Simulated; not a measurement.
# La2O2I2, r2SCAN: a self-consistent calculation at fixed positions

Program: an electronic-structure code (development build), plane waves with its own PAW datasets. The cell is disordered. It was generated, and needn't be a real material.

## Input

Lengths are in Å, energies in eV and positions fractional. Keys for the starting density, mixing and convergence are left out.

```yaml
crystal:
  lattice:
    - [5.399286, -0.914518, 0.538635]
    - [-0.008588, 5.77061, 1.12168]
    - [-1.223084, -0.674146, 5.236885]
  atoms:
    - { symbol: La, position: [0.204471, 0.859343, 0.035803] }
    - { symbol: La, position: [0.671912, 0.858621, 0.567396] }
    - { symbol: O, position: [0.148625, 0.673115, 0.53974] }
    - { symbol: O, position: [0.189959, 0.027098, 0.523422] }
    - { symbol: I, position: [0.443635, 0.350221, 0.320989] }
    - { symbol: I, position: [0.98007, 0.344411, 0.806881] }
kpoints:
  mp_grid: { grid: [4, 3, 4], shift: [0.5, 0.5, 0.5] }
magnetization:
  spin_polarized: false
scf:
  occupations: { method: fermi_dirac, width: 0.0143 }
  lower_state_search: "off"
hamiltonian:
  pseudopotentials: { kind: paw }
  xc: r2scan
basis:
  ecutwfc: 500
```

## Result

- Free energy: -28723.5434 eV per cell, -4787.2572 eV per atom (its zero depends on the PAW datasets)
- Energy extrapolated to zero smearing: -28723.5418 eV per cell
- Valence electrons: 68
- k-points at the start of the run: 24
- Spin: not polarised

Electrons near each atom are the smooth valence density's integral over a sphere (radii in Å: La 1.40, O 0.95, I 1.40). The spheres may overlap, only waves up to 11 Å⁻¹ are summed, and the values aren't ionic charges.

| Atom | Electrons |
|---|---|
| La 1 | 8.06 |
| La 2 | 8.06 |
| O 3 | 5.44 |
| O 4 | 5.45 |
| I 5 | 15.11 |
| I 6 | 15.11 |

Long-wave Fourier components of the smooth valence density, as the integral over the cell of the density times exp(-iG·r), in electrons:

| h k l | d, Å | Re | Im |
|---|---|---|---|
| 0 1 0 | 5.809 | -3.80 | -7.61 |
| 1 0 0 | 5.417 | 4.74 | -13.3 |
| 0 0 1 | 5.383 | -11.5 | 4.01 |
| 1 -1 0 | 4.272 | -1.29 | -2.09 |
| 0 1 1 | 4.046 | -2.91 | -1.56 |
| 1 0 -1 | 4.021 | 15.6 | -20.6 |
| 0 1 -1 | 3.857 | -0.49 | -3.53 |
| 1 1 0 | 3.711 | 0.84 | -0.67 |
| 1 0 1 | 3.644 | 1.48 | 22.4 |
| 1 -1 -1 | 3.547 | 6.79 | 17.5 |
| 1 -1 1 | 3.177 | -22.4 | -11.1 |
| 1 1 -1 | 3.109 | -14.9 | -0.63 |
| 1 1 1 | 3.004 | 17.5 | -17.5 |
| 0 2 0 | 2.905 | -6.57 | 20.9 |

This state isn't known to be the ground state.
